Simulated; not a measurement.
# MgBr, r2SCAN: a self-consistent calculation at fixed positions

Program: an electronic-structure code (development build), plane waves with its own PAW datasets. The cell is a known structure type with other elements put in, then strained and with its atoms displaced. It was generated, and needn't be a real material.

## Input

Lengths are in Å, energies in eV and positions fractional. Keys for the starting density, mixing and convergence are left out.

```yaml
crystal:
  lattice:
    - [3.744495, -0.014381, 0.015533]
    - [-0.014381, 3.738043, -0.01261]
    - [0.015533, -0.01261, 3.761421]
  atoms:
    - { symbol: Mg, position: [0.013828, 0.042495, 0.01446] }
    - { symbol: Br, position: [0.497747, 0.545896, 0.396008] }
kpoints:
  mp_grid: { grid: [5, 5, 5], shift: [0.5, 0.0, 0.0] }
magnetization:
  spin_polarized: false
scf:
  occupations: { method: fermi_dirac }
  lower_state_search: "off"
hamiltonian:
  pseudopotentials: { kind: paw }
  xc: r2scan
basis:
  ecutwfc: 500
```

## Result

- Free energy: -4720.1818 eV per cell, -2360.0909 eV per atom (its zero depends on the PAW datasets)
- Energy extrapolated to zero smearing: -4720.1579 eV per cell
- Valence electrons: 17
- k-points at the start of the run: 63
- Spin: not polarised

Electrons near each atom are the smooth valence density's integral over a sphere (radii in Å: Mg 1.40, Br 1.40). The spheres may overlap, only waves up to 11 Å⁻¹ are summed, and the values aren't ionic charges.

| Atom | Electrons |
|---|---|
| Mg 1 | 8.65 |
| Br 2 | 6.07 |

Long-wave Fourier components of the smooth valence density, as its integral over the cell times exp(-iG·r), in electrons:

| h k l | d, Å | Re | Im |
|---|---|---|---|
| 0 0 1 | 3.761 | 4.45 | -3.11 |
| 1 0 0 | 3.744 | 3.64 | -0.72 |
| 0 1 0 | 3.738 | 3.57 | -0.89 |
| 1 0 1 | 2.665 | 8.29 | 0.23 |
| 0 1 -1 | 2.660 | 7.84 | -2.98 |
| 1 -1 0 | 2.655 | 8.67 | 1.86 |
| 1 0 -1 | 2.643 | 8.38 | -1.29 |
| 0 1 1 | 2.643 | 8.25 | -1.52 |
| 1 1 0 | 2.635 | 8.32 | -2.89 |
| 1 -1 1 | 2.180 | 5.40 | -0.37 |
| 1 1 1 | 2.159 | 4.45 | -2.99 |
| 1 -1 -1 | 2.159 | 4.81 | 1.98 |
| 1 1 -1 | 2.157 | 5.18 | -0.72 |
| 0 0 2 | 1.881 | 5.56 | -0.58 |

This state isn't known to be the ground state.
